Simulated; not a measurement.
# Fe2C2O6, a composed functional: a self-consistent calculation at fixed positions

Program: an electronic-structure code (development build), plane waves with its own PAW datasets. The cell matches entry 9016599 of the Crystallography Open Database, at 1.004 times its volume per atom.

## Input

Lengths are in Å, energies in eV and positions fractional. Keys for the starting density, mixing and convergence are left out.

```yaml
crystal:
  lattice:
    - [4.581723, 0.0, 0.0]
    - [-2.290862, 3.967893, 0.0]
    - [-2.290862, 1.322631, 4.77033]
  atoms:
    - { symbol: Fe, position: [0.0, 0.0, 0.0] }
    - { symbol: Fe, position: [0.5, 0.5, 0.5] }
    - { symbol: C, position: [0.25, 0.75, 0.75] }
    - { symbol: C, position: [0.75, 0.25, 0.25] }
    - { symbol: O, position: [0.5277, 0.75, 0.75] }
    - { symbol: O, position: [0.25, 0.0277, 0.75] }
    - { symbol: O, position: [0.9723, 0.4723, 0.75] }
    - { symbol: O, position: [0.4723, 0.25, 0.25] }
    - { symbol: O, position: [0.75, 0.9723, 0.25] }
    - { symbol: O, position: [0.0277, 0.5277, 0.25] }
kpoints:
  mp_grid: { grid: [5, 5, 4], shift: [0.5, 0.5, 0.0] }
magnetization:
  spin_polarized: false
scf:
  occupations: { method: fermi_dirac }
  lower_state_search: "off"
hamiltonian:
  pseudopotentials: { kind: paw }
  xc: { exchange: { b88: 0.79, rpbe: 0.21 }, correlation: pbe }
basis:
  ecutwfc: 420
```

## Result

- Free energy: -12885.5005 eV per cell, -1288.5500 eV per atom (its zero depends on the PAW datasets)
- Energy extrapolated to zero smearing: -12885.4860 eV per cell
- Valence electrons: 76
- k-points at the start of the run: 33
- Spin: not polarised

Electrons near each atom are the smooth valence density's integral over a sphere (radii in Å: Fe 1.40, C 1.06, O 0.95). The spheres may overlap, only waves up to 11 Å⁻¹ are summed, and the values aren't ionic charges.

| Atom | Electrons |
|---|---|
| Fe 1 | 15.90 |
| Fe 2 | 15.90 |
| C 3 | 6.13 |
| C 4 | 6.13 |
| O 5 | 6.00 |
| O 6 | 6.00 |
| O 7 | 6.00 |
| O 8 | 6.00 |
| O 9 | 6.00 |
| O 10 | 6.00 |

Long-wave Fourier components of the smooth valence density, as its integral over the cell times exp(-iG·r), in electrons:

| h k l | d, Å | Re | Im |
|---|---|---|---|
| 0 1 1 | 3.470 | 13.6 | 0.00 |
| 1 0 -1 | 3.470 | 13.6 | 0.00 |
| 1 -1 0 | 3.470 | 13.6 | 0.00 |
| 0 1 -1 | 2.657 | 30.0 | 0.00 |
| 1 0 1 | 2.657 | 30.0 | 0.00 |
| 1 -1 -2 | 2.657 | 30.0 | 0.00 |
| 0 0 2 | 2.385 | -5.56 | 0.00 |
| 1 -2 -1 | 2.291 | 12.7 | 0.00 |
| 1 1 0 | 2.291 | 12.7 | 0.00 |
| 2 -1 -1 | 2.291 | 12.7 | 0.00 |
| 1 1 -1 | 2.065 | -14.6 | 0.00 |
| 1 -2 0 | 2.065 | 14.6 | 0.00 |
| 1 -2 -2 | 2.065 | -14.6 | 0.00 |
| 1 1 1 | 2.065 | 14.6 | 0.00 |

This state isn't known to be the ground state.
